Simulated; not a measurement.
# H4K2N2, PBE: a self-consistent calculation at fixed positions

Program: an electronic-structure code (development build), plane waves with its own PAW datasets. The cell is strained, with displaced atoms. It was generated, and needn't be a real material.

## Input

Lengths are in Å, energies in eV and positions fractional. Keys for the starting density, mixing and convergence are left out.

```yaml
crystal:
  lattice:
    - [4.655834, -0.01093, -0.045927]
    - [-0.009305, 3.974743, -0.014192]
    - [-0.700449, -0.021007, 6.204914]
  atoms:
    - { symbol: H, position: [0.29484, 0.038135, 0.88335] }
    - { symbol: H, position: [0.698166, 0.513731, 0.138223] }
    - { symbol: H, position: [0.714552, 0.964297, 0.134504] }
    - { symbol: H, position: [0.300835, 0.436086, 0.877909] }
    - { symbol: K, position: [0.247188, 0.213922, 0.287236] }
    - { symbol: K, position: [0.750288, 0.749876, 0.691956] }
    - { symbol: "N", position: [0.287475, 0.252509, 0.778749] }
    - { symbol: "N", position: [0.701643, 0.736661, 0.214299] }
kpoints:
  mp_grid: { grid: [4, 5, 3], shift: [0.0, 0.5, 0.5] }
magnetization:
  spin_polarized: false
scf:
  occupations: { method: gaussian, width: 0.0626 }
  lower_state_search: "off"
hamiltonian:
  pseudopotentials: { kind: paw }
  xc: pbe
basis:
  ecutwfc: 420
```

## Result

- Free energy: -3909.2006 eV per cell, -488.6501 eV per atom (its zero depends on the PAW datasets)
- Energy extrapolated to zero smearing: -3909.2006 eV per cell
- Valence electrons: 32
- k-points at the start of the run: 31
- Spin: not polarised

Electrons near each atom are the smooth valence density's integral over a sphere (radii in Å: H 0.66, K 1.40, N 1.02). The spheres may overlap, only waves up to 11 Å⁻¹ are summed, and the values aren't ionic charges.

| Atom | Electrons |
|---|---|
| H 1 | 0.89 |
| H 2 | 1.00 |
| H 3 | 0.93 |
| H 4 | 1.11 |
| K 5 | 7.83 |
| K 6 | 7.83 |
| N 7 | 5.19 |
| N 8 | 5.18 |

Long-wave Fourier components of the smooth valence density, as its integral over the cell times exp(-iG·r), in electrons:

| h k l | d, Å | Re | Im |
|---|---|---|---|
| 0 0 1 | 6.198 | -0.21 | -0.32 |
| 1 0 0 | 4.621 | -3.10 | -0.08 |
| 0 1 0 | 3.975 | 0.98 | -0.04 |
| 1 0 -1 | 3.942 | 0.91 | -0.90 |
| 1 0 1 | 3.505 | -2.73 | -0.53 |
| 0 1 -1 | 3.357 | 1.84 | 0.19 |
| 0 1 1 | 3.335 | -2.48 | -1.64 |
| 0 0 2 | 3.099 | -15.4 | -1.35 |
| 1 -1 0 | 3.022 | 17.8 | -1.15 |
| 1 1 0 | 3.005 | -17.3 | -1.68 |
| 1 -1 -1 | 2.799 | -1.74 | 0.20 |
| 1 1 -1 | 2.799 | 4.52 | 0.38 |
| 1 0 -2 | 2.732 | -7.96 | 0.49 |
| 1 -1 1 | 2.640 | -0.51 | 0.18 |

This state isn't known to be the ground state.
